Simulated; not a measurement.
# S12P4, r2SCAN: a self-consistent calculation at fixed positions

Program: an electronic-structure code (development build), plane waves with its own PAW datasets. The cell is a known structure type with other elements put in, then strained and with its atoms displaced. It was generated, and needn't be a real material.

## Input

Lengths are in Å, energies in eV and positions fractional. Keys for the starting density, mixing and convergence are left out.

```yaml
crystal:
  lattice:
    - [6.661816, 0.010514, -0.021667]
    - [0.01311, 7.974445, -0.307301]
    - [-0.018746, -0.213233, 5.67979]
  atoms:
    - { symbol: S, position: [0.020626, 0.246534, 0.843237] }
    - { symbol: S, position: [0.466184, 0.735487, 0.334499] }
    - { symbol: S, position: [0.498076, 0.256072, 0.650879] }
    - { symbol: S, position: [0.92806, 0.757007, 0.116037] }
    - { symbol: P, position: [0.879331, 0.280745, 0.52227] }
    - { symbol: P, position: [0.595258, 0.775425, 0.908069] }
    - { symbol: P, position: [0.384852, 0.213337, 0.973624] }
    - { symbol: P, position: [0.115238, 0.747122, 0.533636] }
    - { symbol: S, position: [0.141408, 0.068642, 0.340693] }
    - { symbol: S, position: [0.335989, 0.929113, 0.787637] }
    - { symbol: S, position: [0.66315, 0.430826, 0.231883] }
    - { symbol: S, position: [0.861574, 0.599151, 0.675637] }
    - { symbol: S, position: [0.847897, 0.947402, 0.681755] }
    - { symbol: S, position: [0.699273, 0.048171, 0.165739] }
    - { symbol: S, position: [0.312503, 0.550963, 0.8758] }
    - { symbol: S, position: [0.145624, 0.421839, 0.344076] }
kpoints:
  mp_grid: { grid: [3, 3, 3], shift: [0.0, 0.5, 0.5] }
magnetization:
  spin_polarized: false
scf:
  occupations: { method: fermi_dirac }
  lower_state_search: "off"
hamiltonian:
  pseudopotentials: { kind: paw }
  xc: r2scan
basis:
  ecutwfc: 500
```

## Result

- Free energy: -13892.8868 eV per cell, -868.3054 eV per atom (its zero depends on the PAW datasets)
- Energy extrapolated to zero smearing: -13892.6858 eV per cell
- Valence electrons: 92
- k-points at the start of the run: 14
- Spin: not polarised

Electrons near each atom are the smooth valence density's integral over a sphere (radii in Å: S 1.32, P 1.39). The spheres may overlap, only waves up to 11 Å⁻¹ are summed, and the values aren't ionic charges.

| Atom | Electrons |
|---|---|
| S 1 | 5.27 |
| S 2 | 4.97 |
| S 3 | 5.30 |
| S 4 | 4.97 |
| P 5 | 4.54 |
| P 6 | 4.32 |
| P 7 | 4.46 |
| P 8 | 4.28 |
| S 9 | 4.98 |
| S 10 | 5.28 |
| S 11 | 4.94 |
| S 12 | 5.21 |
| S 13 | 5.06 |
| S 14 | 4.98 |
| S 15 | 4.96 |
| S 16 | 5.06 |

Long-wave Fourier components of the smooth valence density, as its integral over the cell times exp(-iG·r), in electrons:

| h k l | d, Å | Re | Im |
|---|---|---|---|
| 0 1 0 | 7.957 | 1.27 | 0.31 |
| 1 0 0 | 6.662 | 2.83 | 0.28 |
| 0 0 1 | 5.667 | -1.40 | 4.03 |
| 1 1 0 | 5.115 | -1.78 | 0.68 |
| 1 -1 0 | 5.101 | 1.52 | 1.79 |
| 0 1 -1 | 4.791 | 1.96 | -0.44 |
| 0 1 1 | 4.459 | 1.57 | 3.58 |
| 1 0 -1 | 4.330 | -8.40 | 0.05 |
| 1 0 1 | 4.303 | -4.15 | 0.84 |
| 0 2 0 | 3.979 | -5.19 | 0.78 |
| 1 1 -1 | 3.903 | -2.33 | 5.67 |
| 1 -1 1 | 3.877 | 4.88 | 1.51 |
| 1 -1 -1 | 3.711 | 1.64 | 3.64 |
| 1 1 1 | 3.700 | -4.88 | 0.18 |

This state isn't known to be the ground state.
